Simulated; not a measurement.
# Zr2Ti2As2, LDA with spin-orbit coupling: a self-consistent calculation at fixed positions

Program: an electronic-structure code (development build), plane waves with its own PAW datasets. The cell is strained, with displaced atoms. It was generated, and needn't be a real material.

## Input

Lengths are in Å, energies in eV and positions fractional. Keys for the starting density, mixing and convergence are left out.

```yaml
crystal:
  lattice:
    - [-0.009201, 3.784015, -0.000313]
    - [3.78006, -0.009201, 0.002227]
    - [1.881084, 1.888018, -7.40355]
  atoms:
    - { symbol: Zr, position: [0.378091, 0.268293, 0.360462] }
    - { symbol: Zr, position: [0.606402, 0.565802, 0.696429] }
    - { symbol: Ti, position: [0.530319, 0.088655, 0.99378] }
    - { symbol: Ti, position: [4.8e-05, 0.556163, 0.010348] }
    - { symbol: As, position: [0.218911, 0.059177, 0.72009] }
    - { symbol: As, position: [0.886415, 0.879303, 0.25131] }
kpoints:
  mp_grid: { grid: [5, 5, 3], shift: [0.5, 0.0, 0.0] }
magnetization:
  noncollinear: true
  spin_orbit: true
scf:
  occupations: { method: fermi_dirac, width: 0.1269 }
hamiltonian:
  pseudopotentials: { kind: paw_fr }
  xc: lda
basis:
  ecutwfc: 420
```

## Result

- Free energy: -22608.2324 eV per cell, -3768.0387 eV per atom (its zero depends on the PAW datasets)
- Energy extrapolated to zero smearing: -22608.0979 eV per cell
- Valence electrons: 78
- k-points at the start of the run: 38
- Spin: spinor wavefunctions, with every site's spin moment under 0.01 μB

Electrons near each atom are the smooth valence density's integral over a sphere (radii in Å: Zr 1.40, Ti 1.40, As 1.40). The spheres may overlap, only waves up to 11 Å⁻¹ are summed, and the values aren't ionic charges.

| Atom | Electrons |
|---|---|
| Zr 1 | 10.13 |
| Zr 2 | 10.48 |
| Ti 3 | 11.29 |
| Ti 4 | 11.29 |
| As 5 | 14.73 |
| As 6 | 14.50 |

Long-wave Fourier components of the smooth valence density, as its integral over the cell times exp(-iG·r), in electrons:

| h k l | d, Å | Re | Im |
|---|---|---|---|
| 0 0 1 | 7.404 | 8.95 | 1.33 |
| 0 0 2 | 3.702 | -12.1 | -1.81 |
| 1 0 1 | 3.666 | 15.0 | -3.36 |
| 1 0 0 | 3.666 | -0.29 | -2.63 |
| 0 1 0 | 3.664 | 10.4 | -2.19 |
| 0 1 1 | 3.662 | 3.70 | 0.02 |
| 1 0 2 | 3.003 | -2.45 | -1.53 |
| 1 0 -1 | 3.003 | -5.83 | 12.3 |
| 0 1 -1 | 3.003 | -4.45 | 4.32 |
| 0 1 2 | 2.999 | -5.91 | -4.86 |
| 1 -1 0 | 2.681 | 10.9 | -17.6 |
| 1 1 1 | 2.668 | 16.1 | 9.73 |
| 1 -1 1 | 2.522 | -10.7 | -3.25 |
| 1 -1 -1 | 2.520 | -22.2 | 1.68 |

This state isn't known to be the ground state.
